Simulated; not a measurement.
# FeO3La, a composed functional: a self-consistent calculation at fixed positions

Program: an electronic-structure code (development build), plane waves with its own PAW datasets. The cell is strained, with displaced atoms. It was generated, and needn't be a real material.

## Input

Lengths are in Å, energies in eV and positions fractional. Keys for the starting density, mixing and convergence are left out.

```yaml
crystal:
  lattice:
    - [3.88218, 0.002529, -0.001723]
    - [0.002529, 3.830428, 0.077344]
    - [-0.001723, 0.077344, 3.828052]
  atoms:
    - { symbol: Fe, position: [0.547063, 0.484272, 0.502875] }
    - { symbol: O, position: [0.527777, 0.494112, 0.958659] }
    - { symbol: O, position: [0.991448, 0.458859, 0.541342] }
    - { symbol: O, position: [0.474692, 0.992316, 0.486884] }
    - { symbol: La, position: [0.962791, 0.03905, 0.95179] }
kpoints:
  mp_grid: { grid: [3, 3, 3], shift: [0, 0, 0] }
magnetization:
  spin_polarized: false
scf:
  occupations: { method: fermi_dirac }
hamiltonian:
  pseudopotentials: { kind: paw }
  xc:
    exchange: pbe
    correlation: pbe
    exx: { coeff: 0.26, omega: 0.327 }
basis:
  ecutwfc: 420
```

## Result

The hybrid ran on the mesh above. Its free energy and density were then corrected to a 5×5×5 mesh, by adding the change that a PBE run showed between the two meshes.

- Free energy: -12437.6676 eV per cell, -2487.5335 eV per atom (its zero depends on the PAW datasets)
- Valence electrons: 45
- k-points at the start of the run: 14
- Spin: not polarised

Electrons near each atom are the smooth valence density's integral over a sphere (radii in Å: Fe 1.40, O 0.95, La 1.40). The spheres may overlap, only waves up to 11 Å⁻¹ are summed, and the values aren't ionic charges.

| Atom | Electrons |
|---|---|
| Fe 1 | 17.31 |
| O 2 | 5.80 |
| O 3 | 5.85 |
| O 4 | 5.74 |
| La 5 | 8.22 |

Long-wave Fourier components of the smooth valence density, as the integral over the cell of the density times exp(-iG·r), in electrons:

| h k l | d, Å | Re | Im |
|---|---|---|---|
| 1 0 0 | 3.882 | -11.6 | 5.43 |
| 0 1 0 | 3.828 | -12.1 | -3.90 |
| 0 0 1 | 3.826 | -12.4 | 4.14 |
| 0 1 1 | 2.762 | 10.1 | -0.76 |
| 1 1 0 | 2.728 | 9.82 | -4.93 |
| 1 0 -1 | 2.726 | 9.94 | -2.38 |
| 1 -1 0 | 2.724 | 8.61 | -3.10 |
| 1 0 1 | 2.724 | 8.78 | -0.07 |
| 0 1 -1 | 2.653 | 8.56 | 2.72 |
| 1 1 1 | 2.251 | 3.37 | 4.30 |
| 1 -1 -1 | 2.250 | 3.66 | 2.53 |
| 1 1 -1 | 2.192 | 2.32 | 2.02 |
| 1 -1 1 | 2.189 | 2.90 | 4.31 |
| 2 0 0 | 1.941 | 16.2 | -3.77 |

This state isn't known to be the ground state. Spin polarisation was switched off, and a magnetic state may lie much lower.
